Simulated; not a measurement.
# Sc3Ag3Sn3, a composed functional: a self-consistent calculation at fixed positions

Program: an electronic-structure code (development build), plane waves with its own PAW datasets. The cell matches entry 4307156 of the Crystallography Open Database, at 1.001 times its volume per atom.

## Input

Lengths are in Å, energies in eV and positions fractional. Keys for the starting density, mixing and convergence are left out.

```yaml
crystal:
  lattice:
    - [3.541905, 6.134758, 0.0]
    - [-3.541905, 6.134758, 0.0]
    - [0.0, 0.0, 4.34011]
  atoms:
    - { symbol: Sc, position: [0.5618, 0.4382, 0.5] }
    - { symbol: Sc, position: [0.4382, 0.0, 0.5] }
    - { symbol: Sc, position: [0.0, 0.5618, 0.5] }
    - { symbol: Ag, position: [0.2434, 0.7566, 0.0] }
    - { symbol: Ag, position: [0.7566, 0.0, 0.0] }
    - { symbol: Ag, position: [0.0, 0.2434, 0.0] }
    - { symbol: Sn, position: [0.6667, 0.6666, 0.0] }
    - { symbol: Sn, position: [0.3333, 0.3334, 0.0] }
    - { symbol: Sn, position: [0.0, 0.0, 0.5] }
kpoints:
  mp_grid: { grid: [3, 3, 4], shift: [0.0, 0.0, 0.5] }
magnetization:
  spin_polarized: false
scf:
  occupations: { method: fermi_dirac, width: 0.0146 }
  lower_state_search: "off"
hamiltonian:
  pseudopotentials: { kind: paw }
  xc: { exchange: r2scan, correlation: pbe }
basis:
  ecutwfc: 500
```

## Result

- Free energy: -47351.4307 eV per cell, -5261.2701 eV per atom (its zero depends on the PAW datasets)
- Energy extrapolated to zero smearing: -47351.4306 eV per cell
- Valence electrons: 132
- k-points at the start of the run: 8
- Spin: not polarised

Electrons near each atom are the smooth valence density's integral over a sphere (radii in Å: Sc 1.40, Ag 1.40, Sn 1.40). The spheres may overlap, only waves up to 11 Å⁻¹ are summed, and the values aren't ionic charges.

| Atom | Electrons |
|---|---|
| Sc 1 | 9.37 |
| Sc 2 | 9.37 |
| Sc 3 | 9.37 |
| Ag 4 | 18.22 |
| Ag 5 | 18.22 |
| Ag 6 | 18.22 |
| Sn 7 | 12.52 |
| Sn 8 | 12.52 |
| Sn 9 | 12.45 |

Long-wave Fourier components of the smooth valence density, as its integral over the cell times exp(-iG·r), in electrons:

| h k l | d, Å | Re | Im |
|---|---|---|---|
| 0 1 0 | 6.135 | 10.5 | 0.00 |
| 1 0 0 | 6.135 | 10.6 | 0.00 |
| 1 1 0 | 6.135 | 10.6 | 0.00 |
| 0 0 1 | 4.340 | 32.7 | 0.00 |
| 0 1 1 | 3.543 | 2.58 | 0.00 |
| 0 1 -1 | 3.543 | 2.58 | 0.00 |
| 1 0 1 | 3.543 | 2.59 | 0.00 |
| 1 0 -1 | 3.543 | 2.59 | 0.00 |
| 1 1 1 | 3.543 | 2.59 | 0.00 |
| 1 1 -1 | 3.543 | 2.59 | 0.00 |
| 1 2 0 | 3.542 | 7.14 | 16.6 |
| 1 -1 0 | 3.542 | 7.14 | 16.6 |
| 2 1 0 | 3.542 | 7.14 | -16.6 |
| 0 2 0 | 3.067 | 2.57 | 0.00 |

This state isn't known to be the ground state.
